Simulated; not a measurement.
# Lu4Si4Al2, r2SCAN: a self-consistent calculation at fixed positions

Program: an electronic-structure code (development build), plane waves with its own PAW datasets. The cell is a slab in vacuum. It was generated, and needn't be a real material.

## Input

Lengths are in Å, energies in eV and positions fractional. Keys for the starting density, mixing and convergence are left out.

```yaml
crystal:
  lattice:
    - [5.549016, 0.0, 0.0]
    - [1.082818, 5.450768, 0.0]
    - [0.0, 0.0, 15.073213]
  atoms:
    - { symbol: Lu, position: [0.982142, 0.429155, 0.191472] }
    - { symbol: Lu, position: [0.324036, 0.066161, 0.409739] }
    - { symbol: Lu, position: [0.587964, 0.983709, 0.183639] }
    - { symbol: Lu, position: [0.886886, 0.632513, 0.412036] }
    - { symbol: Si, position: [0.753743, 0.24199, 0.030087] }
    - { symbol: Si, position: [0.082232, 0.880185, 0.256117] }
    - { symbol: Si, position: [0.467189, 0.525159, 0.125296] }
    - { symbol: Si, position: [0.812558, 0.165685, 0.337833] }
    - { symbol: Al, position: [0.103277, 0.90017, 0.07719] }
    - { symbol: Al, position: [0.435097, 0.536882, 0.300533] }
kpoints:
  mp_grid: { grid: [4, 4, 1], shift: [0.0, 0.0, 0.0] }
magnetization:
  spin_polarized: false
scf:
  occupations: { method: methfessel_paxton, width: 0.1048 }
  lower_state_search: "off"
hamiltonian:
  pseudopotentials: { kind: paw }
  xc: r2scan
basis:
  ecutwfc: 500
```

## Result

- Free energy: -62611.2531 eV per cell, -6261.1253 eV per atom (its zero depends on the PAW datasets)
- Energy extrapolated to zero smearing: -62611.2546 eV per cell
- Valence electrons: 122
- k-points at the start of the run: 10
- Spin: not polarised

Electrons near each atom are the smooth valence density's integral over a sphere (radii in Å: Lu 1.40, Si 1.40, Al 1.40). The spheres may overlap, only waves up to 11 Å⁻¹ are summed, and the values aren't ionic charges.

| Atom | Electrons |
|---|---|
| Lu 1 | 22.86 |
| Lu 2 | 22.71 |
| Lu 3 | 22.85 |
| Lu 4 | 22.72 |
| Si 5 | 3.07 |
| Si 6 | 3.55 |
| Si 7 | 3.27 |
| Si 8 | 3.46 |
| Al 9 | 1.88 |
| Al 10 | 2.04 |

Long-wave Fourier components of the smooth valence density, as its integral over the cell times exp(-iG·r), in electrons:

| h k l | d, Å | Re | Im |
|---|---|---|---|
| 0 0 1 | 15.073 | -16.7 | -85.8 |
| 0 0 2 | 7.537 | -15.1 | 7.35 |
| 0 1 0 | 5.451 | 7.68 | -1.21 |
| 1 0 0 | 5.443 | 10.4 | 10.2 |
| 0 1 1 | 5.126 | -5.69 | -13.8 |
| 0 1 -1 | 5.126 | -0.88 | -4.39 |
| 1 0 1 | 5.119 | 3.27 | 2.99 |
| 1 0 -1 | 5.119 | -15.4 | 17.1 |
| 0 0 3 | 5.024 | -29.5 | -27.5 |
| 0 1 2 | 4.417 | -7.40 | 9.32 |
| 0 1 -2 | 4.417 | 10.1 | 2.29 |
| 1 0 2 | 4.412 | 11.3 | -2.21 |
| 1 0 -2 | 4.412 | -13.4 | -14.6 |
| 1 1 0 | 4.292 | -59.7 | -11.1 |

This state isn't known to be the ground state.
